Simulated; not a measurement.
# Ge4Fe4Nd2, PBE +U: a self-consistent calculation at fixed positions

Program: an electronic-structure code (development build), plane waves with its own PAW datasets. The cell is a known structure type with other elements put in, at an estimated volume. It was generated, and needn't be a real material.

## Input

Lengths are in Å, energies in eV and positions fractional. Keys for the starting density, mixing and convergence are left out.

```yaml
crystal:
  lattice:
    - [2.07709628, 3.59763447, 6.64826647]
    - [-2.07709628, 3.59763447, 0.0]
    - [2.07709628, 3.59763447, -6.64826647]
  atoms:
    - { symbol: Ge, position: [0.299375, 0.3334, 0.033925] }
    - { symbol: Ge, position: [0.799375, 0.3334, 0.533925] }
    - { symbol: Ge, position: [0.200625, 0.6666, 0.466075] }
    - { symbol: Ge, position: [0.700625, 0.6666, 0.966075] }
    - { symbol: Fe, position: [0.4878, 0.3334, 0.8455] }
    - { symbol: Fe, position: [0.9878, 0.3334, 0.3455] }
    - { symbol: Fe, position: [0.0122, 0.6666, 0.6545] }
    - { symbol: Fe, position: [0.5122, 0.6666, 0.1545] }
    - { symbol: Nd, position: [0.0, 0.0, 0.0] }
    - { symbol: Nd, position: [0.5, 0.0, 0.5] }
kpoints:
  mp_grid: { grid: [3, 5, 3], shift: [0.0, 0.0, 0.0] }
magnetization:
  spin_polarized: true
scf:
  occupations: { method: fermi_dirac }
hamiltonian:
  pseudopotentials: { kind: paw }
  xc: pbe
  hubbard:
    projectors: all-electron-ortho-atomic
    sites:
      - { species: Fe, l: d, u_eff: 2.11 }
      - { species: Nd, l: f, u_eff: 2.53 }
basis:
  ecutwfc: 420
```

## Result

- Free energy: -49758.7128 eV per cell, -4975.8713 eV per atom (its zero depends on the PAW datasets)
- Energy extrapolated to zero smearing: -49758.6175 eV per cell
- Valence electrons: 148
- k-points at the start of the run: 23 (the crystal's symmetry wasn't imposed)
- Spin: collinear
- Total spin moment of the cell: about 0.0 μB

Electrons near each atom are the smooth valence density's integral over a sphere (radii in Å: Ge 1.40, Fe 1.40, Nd 1.40). The spheres may overlap, only waves up to 11 Å⁻¹ are summed, and the values aren't ionic charges. The spin moments are the program's own, from other spheres that don't overlap.

| Atom | Electrons | Spin moment, μB |
|---|---|---|
| Ge 1 | 13.27 | -0.06 |
| Ge 2 | 13.28 | -0.05 |
| Ge 3 | 13.27 | 0.06 |
| Ge 4 | 13.28 | 0.05 |
| Fe 5 | 15.48 | -2.98 |
| Fe 6 | 15.51 | -2.79 |
| Fe 7 | 15.48 | 2.98 |
| Fe 8 | 15.51 | 2.79 |
| Nd 9 | 11.52 | -3.07 |
| Nd 10 | 11.52 | 3.07 |

Long-wave Fourier components of the smooth valence density, as its integral over the cell times exp(-iG·r), in electrons:

| h k l | d, Å | Re | Im |
|---|---|---|---|
| 1 0 -1 | 6.648 | -18.6 | 0.00 |
| 0 0 1 | 6.328 | 0.00 | -0.04 |
| 0 1 1 | 3.965 | 0.00 | 0.04 |
| 1 1 0 | 3.965 | 0.00 | -0.04 |
| 1 0 -2 | 3.774 | 0.00 | -0.03 |
| 2 0 -1 | 3.774 | 0.00 | 0.07 |
| 0 1 0 | 3.598 | -30.4 | 0.00 |
| 1 0 1 | 3.598 | -30.3 | 0.00 |
| 1 1 1 | 3.598 | -30.4 | 0.00 |
| 2 0 -2 | 3.324 | -36.0 | 0.00 |
| 1 -1 -1 | 3.164 | 33.2 | 0.00 |
| 0 0 2 | 3.164 | 33.1 | 0.00 |
| 1 1 -1 | 3.164 | 27.5 | 0.00 |
| 2 0 0 | 3.164 | 27.6 | 0.00 |

This state isn't known to be the ground state. An open f shell has many self-consistent states, and a run often ends in a higher one.
